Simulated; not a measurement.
# Bi4Fe4O12, PBE +U: a self-consistent calculation at fixed positions

Program: an electronic-structure code (development build), plane waves with its own PAW datasets. The cell matches entry 2102916 of the Crystallography Open Database, at 0.986 times its volume per atom.

## Input

Lengths are in Å, energies in eV and positions fractional. Keys for the starting density, mixing and convergence are left out.

```yaml
crystal:
  lattice:
    - [0.0, 3.22047477, 9.25973583]
    - [-2.78900799, -1.61022743, 9.25973583]
    - [2.78900799, -1.61022743, 9.25973583]
  atoms:
    - { symbol: Bi, position: [0.0, 0.0, 0.0] }
    - { symbol: Bi, position: [0.5, 0.5, 0.5] }
    - { symbol: Bi, position: [0.25, 0.25, 0.25] }
    - { symbol: Bi, position: [0.75, 0.75, 0.75] }
    - { symbol: Fe, position: [0.11091, 0.11091, 0.11091] }
    - { symbol: Fe, position: [0.61091, 0.61091, 0.61091] }
    - { symbol: Fe, position: [0.36091, 0.36091, 0.36091] }
    - { symbol: Fe, position: [0.86091, 0.86091, 0.86091] }
    - { symbol: O, position: [0.49402, 0.02832, 0.90812] }
    - { symbol: O, position: [0.99402, 0.52832, 0.40812] }
    - { symbol: O, position: [0.40812, 0.99402, 0.52832] }
    - { symbol: O, position: [0.90812, 0.49402, 0.02832] }
    - { symbol: O, position: [0.02832, 0.90812, 0.49402] }
    - { symbol: O, position: [0.52832, 0.40812, 0.99402] }
    - { symbol: O, position: [0.27832, 0.74402, 0.15812] }
    - { symbol: O, position: [0.77832, 0.24402, 0.65812] }
    - { symbol: O, position: [0.24402, 0.65812, 0.77832] }
    - { symbol: O, position: [0.74402, 0.15812, 0.27832] }
    - { symbol: O, position: [0.15812, 0.27832, 0.74402] }
    - { symbol: O, position: [0.65812, 0.77832, 0.24402] }
kpoints:
  mp_grid: { grid: [4, 4, 4], shift: [0.0, 0.0, 0.0] }
magnetization:
  spin_polarized: true
scf:
  occupations: { method: fermi_dirac }
hamiltonian:
  pseudopotentials: { kind: paw }
  xc: pbe
  hubbard:
    projectors: all-electron-ortho-atomic
    sites: [{ species: Fe, l: d, u_eff: 6.3 }]
total_charge: 1
basis:
  ecutwfc: 420
```

## Result

- Free energy: -74312.9295 eV per cell, -3715.6465 eV per atom (its zero depends on the PAW datasets)
- Energy extrapolated to zero smearing: -74312.8113 eV per cell
- Valence electrons: 195
- k-points at the start of the run: 36 (the crystal's symmetry wasn't imposed)
- Spin: collinear
- Total spin moment of the cell: about 0.0 μB

Electrons near each atom are the smooth valence density's integral over a sphere (radii in Å: Bi 1.40, Fe 1.40, O 0.95). The spheres may overlap, only waves up to 11 Å⁻¹ are summed, and the values aren't ionic charges. The spin moments are the program's own, from other spheres that don't overlap.

| Atom | Electrons | Spin moment, μB |
|---|---|---|
| Bi 1 | 12.59 | 0.00 |
| Bi 2 | 12.59 | 0.00 |
| Bi 3 | 12.59 | 0.00 |
| Bi 4 | 12.59 | 0.00 |
| Fe 5 | 15.75 | 3.89 |
| Fe 6 | 15.75 | 3.89 |
| Fe 7 | 15.75 | -3.89 |
| Fe 8 | 15.75 | -3.89 |
| O 9 | 5.67 | 0.03 |
| O 10 | 5.67 | 0.03 |
| O 11 | 5.67 | 0.03 |
| O 12 | 5.67 | 0.03 |
| O 13 | 5.67 | 0.03 |
| O 14 | 5.67 | 0.03 |
| O 15 | 5.67 | -0.03 |
| O 16 | 5.67 | -0.03 |
| O 17 | 5.67 | -0.03 |
| O 18 | 5.67 | -0.03 |
| O 19 | 5.67 | -0.03 |
| O 20 | 5.67 | -0.03 |

Long-wave Fourier components of the smooth valence density, as its integral over the cell times exp(-iG·r), in electrons:

| h k l | d, Å | Re | Im |
|---|---|---|---|
| 2 1 1 | 3.966 | -20.2 | -30.8 |
| 1 1 2 | 3.966 | -20.2 | -30.8 |
| 1 2 1 | 3.966 | -20.2 | -30.8 |
| 3 2 3 | 2.820 | 52.7 | 15.9 |
| 3 3 2 | 2.820 | 52.7 | 15.9 |
| 2 3 3 | 2.820 | 52.7 | 15.9 |
| 0 1 -1 | 2.789 | 52.6 | 0.00 |
| 1 0 -1 | 2.789 | 52.6 | 0.00 |
| 1 -1 0 | 2.789 | 52.6 | 0.00 |
| 3 1 2 | 2.389 | 16.3 | -13.5 |
| 3 2 1 | 2.389 | -16.3 | 13.5 |
| 2 1 3 | 2.389 | -16.3 | 13.5 |
| 2 3 1 | 2.389 | 16.3 | -13.5 |
| 1 2 3 | 2.389 | 16.3 | -13.5 |

This state isn't known to be the ground state.
